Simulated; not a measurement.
# Ba2FeMoO6, r2SCAN: a self-consistent calculation at fixed positions

Program: an electronic-structure code (development build), plane waves with its own PAW datasets. The cell matches entry 1533033 of the Crystallography Open Database, at 0.991 times its volume per atom.

## Input

Lengths are in Å, energies in eV and positions fractional. Keys for the starting density, mixing and convergence are left out.

```yaml
crystal:
  lattice:
    - [0.0, 4.021707, 4.021707]
    - [4.021707, 0.0, 4.021707]
    - [4.021707, 4.021707, 0.0]
  atoms:
    - { symbol: Ba, position: [0.25, 0.25, 0.25] }
    - { symbol: Ba, position: [0.75, 0.75, 0.75] }
    - { symbol: Fe, position: [0.5, 0.5, 0.5] }
    - { symbol: Mo, position: [0.0, 0.0, 0.0] }
    - { symbol: O, position: [0.7568, 0.2432, 0.2432] }
    - { symbol: O, position: [0.2432, 0.7568, 0.2432] }
    - { symbol: O, position: [0.2432, 0.7568, 0.7568] }
    - { symbol: O, position: [0.7568, 0.2432, 0.7568] }
    - { symbol: O, position: [0.2432, 0.2432, 0.7568] }
    - { symbol: O, position: [0.7568, 0.7568, 0.2432] }
kpoints:
  mp_grid: { grid: [4, 4, 4], shift: [0.0, 0.0, 0.0] }
magnetization:
  spin_polarized: false
scf:
  occupations: { method: fermi_dirac, width: 0.1158 }
  lower_state_search: "off"
hamiltonian:
  pseudopotentials: { kind: paw }
  xc: r2scan
basis:
  ecutwfc: 500
```

## Result

- Free energy: -24802.7841 eV per cell, -2480.2784 eV per atom (its zero depends on the PAW datasets)
- Energy extrapolated to zero smearing: -24802.7765 eV per cell
- Valence electrons: 86
- k-points at the start of the run: 8
- Spin: not polarised

Electrons near each atom are the smooth valence density's integral over a sphere (radii in Å: Ba 1.40, Fe 1.40, Mo 1.40, O 0.95). The spheres may overlap, only waves up to 11 Å⁻¹ are summed, and the values aren't ionic charges.

| Atom | Electrons |
|---|---|
| Ba 1 | 7.41 |
| Ba 2 | 7.41 |
| Fe 3 | 15.78 |
| Mo 4 | 13.42 |
| O 5 | 5.73 |
| O 6 | 5.73 |
| O 7 | 5.73 |
| O 8 | 5.73 |
| O 9 | 5.73 |
| O 10 | 5.73 |

Long-wave Fourier components of the smooth valence density, as its integral over the cell times exp(-iG·r), in electrons:

| h k l | d, Å | Re | Im |
|---|---|---|---|
| 0 0 1 | 4.644 | -1.83 | 0.00 |
| 0 1 0 | 4.644 | -1.83 | 0.00 |
| 1 0 0 | 4.644 | -1.83 | 0.00 |
| 1 1 1 | 4.644 | -1.83 | 0.00 |
| 0 1 1 | 4.022 | 22.3 | 0.00 |
| 1 0 1 | 4.022 | 22.3 | 0.00 |
| 1 1 0 | 4.022 | 22.3 | 0.00 |
| 0 1 -1 | 2.844 | 15.5 | 0.00 |
| 1 0 -1 | 2.844 | 15.5 | 0.00 |
| 1 1 2 | 2.844 | 15.5 | 0.00 |
| 1 2 1 | 2.844 | 15.5 | 0.00 |
| 1 -1 0 | 2.844 | 15.5 | 0.00 |
| 2 1 1 | 2.844 | 15.5 | 0.00 |
| 0 1 2 | 2.425 | -4.43 | 0.00 |

This state isn't known to be the ground state.
